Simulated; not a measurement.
# Na2Se, LDA with spin-orbit coupling: a self-consistent calculation at fixed positions

Program: an electronic-structure code (development build), plane waves with its own PAW datasets. The cell is strained, with displaced atoms. It was generated, and needn't be a real material.

## Input

Lengths are in Å, energies in eV and positions fractional. Keys for the starting density, mixing and convergence are left out.

```yaml
crystal:
  lattice:
    - [-0.006448, 3.38355, 3.384495]
    - [3.383225, -0.002774, 3.380822]
    - [3.374457, 3.371109, 0.005993]
  atoms:
    - { symbol: Na, position: [0.258814, 0.289377, 0.202058] }
    - { symbol: Na, position: [0.748061, 0.718568, 0.749255] }
    - { symbol: Se, position: [0.021552, 0.929115, 0.996949] }
kpoints:
  mp_grid: { grid: [5, 5, 5], shift: [0.0, 0.5, 0.0] }
magnetization:
  noncollinear: true
  spin_orbit: true
scf:
  occupations: { method: fermi_dirac }
hamiltonian:
  pseudopotentials: { kind: paw_fr }
  xc: lda
basis:
  ecutwfc: 420
```

## Result

- Free energy: -8319.6435 eV per cell, -2773.2145 eV per atom (its zero depends on the PAW datasets)
- Energy extrapolated to zero smearing: -8319.6435 eV per cell
- Valence electrons: 34
- k-points at the start of the run: 63
- Spin: spinor wavefunctions, with every site's spin moment under 0.01 μB

Electrons near each atom are the smooth valence density's integral over a sphere (radii in Å: Na 1.40, Se 1.40). The spheres may overlap, only waves up to 11 Å⁻¹ are summed, and the values aren't ionic charges.

| Atom | Electrons |
|---|---|
| Na 1 | 8.39 |
| Na 2 | 8.31 |
| Se 3 | 15.09 |

Long-wave Fourier components of the smooth valence density, as its integral over the cell times exp(-iG·r), in electrons:

| h k l | d, Å | Re | Im |
|---|---|---|---|
| 1 0 0 | 3.912 | 12.1 | -1.72 |
| 0 1 0 | 3.906 | 8.29 | 5.61 |
| 1 1 1 | 3.902 | 13.6 | 4.29 |
| 0 0 1 | 3.893 | 14.8 | 0.57 |
| 0 1 1 | 3.382 | -3.23 | 3.52 |
| 1 1 0 | 3.380 | -2.22 | 4.23 |
| 1 0 1 | 3.379 | -2.00 | -3.18 |
| 1 -1 0 | 2.396 | 19.4 | -4.98 |
| 2 1 1 | 2.393 | 20.8 | 2.76 |
| 1 2 1 | 2.392 | 17.8 | 7.31 |
| 1 0 -1 | 2.390 | 20.6 | -3.45 |
| 0 1 -1 | 2.386 | 19.2 | 1.81 |
| 1 1 2 | 2.385 | 20.1 | 6.17 |
| 1 -1 -1 | 2.042 | 6.04 | -4.39 |

This state isn't known to be the ground state.
